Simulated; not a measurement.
# Cd4P6Br2, PBE: a self-consistent calculation at fixed positions

Program: an electronic-structure code (development build), plane waves with its own PAW datasets. The cell is strained, with displaced atoms. It was generated, and needn't be a real material.

## Input

Lengths are in Å, energies in eV and positions fractional. Keys for the starting density, mixing and convergence are left out.

```yaml
crystal:
  lattice:
    - [3.873659, 4.362059, 0.025911]
    - [3.912849, -4.396889, 0.064701]
    - [1.215493, 0.02583, -7.15361]
  atoms:
    - { symbol: Cd, position: [0.145655, 0.871248, 0.99031] }
    - { symbol: Cd, position: [0.886676, 0.125912, 0.489317] }
    - { symbol: Cd, position: [0.666611, 0.306508, 0.918009] }
    - { symbol: Cd, position: [0.348694, 0.679762, 0.432062] }
    - { symbol: P, position: [0.153135, 0.091772, 0.690272] }
    - { symbol: P, position: [0.104642, 0.148995, 0.158713] }
    - { symbol: P, position: [0.057549, 0.457409, 0.01994] }
    - { symbol: P, position: [0.423092, 0.035016, 0.507944] }
    - { symbol: P, position: [0.422685, 0.310661, 0.226848] }
    - { symbol: P, position: [0.305195, 0.433391, 0.687883] }
    - { symbol: Br, position: [0.627747, 0.897682, 0.955179] }
    - { symbol: Br, position: [0.839196, 0.587831, 0.453368] }
kpoints:
  mp_grid: { grid: [3, 3, 3], shift: [0.0, 0.5, 0.5] }
magnetization:
  spin_polarized: false
scf:
  occupations: { method: methfessel_paxton, width: 0.1964 }
  lower_state_search: "off"
hamiltonian:
  pseudopotentials: { kind: paw }
  xc: pbe
basis:
  ecutwfc: 420
```

## Result

- Free energy: -43116.0400 eV per cell, -3593.0033 eV per atom (its zero depends on the PAW datasets)
- Energy extrapolated to zero smearing: -43116.0401 eV per cell
- Valence electrons: 124
- k-points at the start of the run: 14
- Spin: not polarised

Electrons near each atom are the smooth valence density's integral over a sphere (radii in Å: Cd 1.40, P 1.39, Br 1.40). The spheres may overlap, only waves up to 11 Å⁻¹ are summed, and the values aren't ionic charges.

| Atom | Electrons |
|---|---|
| Cd 1 | 19.16 |
| Cd 2 | 18.93 |
| Cd 3 | 18.89 |
| Cd 4 | 19.13 |
| P 5 | 5.34 |
| P 6 | 5.36 |
| P 7 | 4.76 |
| P 8 | 5.02 |
| P 9 | 4.65 |
| P 10 | 4.81 |
| Br 11 | 6.21 |
| Br 12 | 6.09 |

Long-wave Fourier components of the smooth valence density, as its integral over the cell times exp(-iG·r), in electrons:

| h k l | d, Å | Re | Im |
|---|---|---|---|
| 0 0 1 | 7.167 | -1.03 | 1.06 |
| 0 1 0 | 5.809 | 11.1 | -6.20 |
| 1 0 0 | 5.750 | 4.79 | -6.65 |
| 0 1 1 | 4.783 | 13.6 | -1.82 |
| 1 0 1 | 4.780 | -8.88 | 0.36 |
| 1 -1 0 | 4.379 | -14.8 | 1.49 |
| 0 1 -1 | 4.284 | -6.30 | -5.88 |
| 1 0 -1 | 4.239 | 8.57 | 2.54 |
| 1 1 0 | 3.846 | 47.6 | -4.65 |
| 1 -1 1 | 3.751 | 3.86 | -44.0 |
| 1 -1 -1 | 3.723 | -14.9 | -39.9 |
| 1 1 1 | 3.633 | -3.60 | 7.68 |
| 0 0 2 | 3.583 | 51.3 | 24.7 |
| 1 0 2 | 3.224 | 1.80 | -8.11 |

This state isn't known to be the ground state.
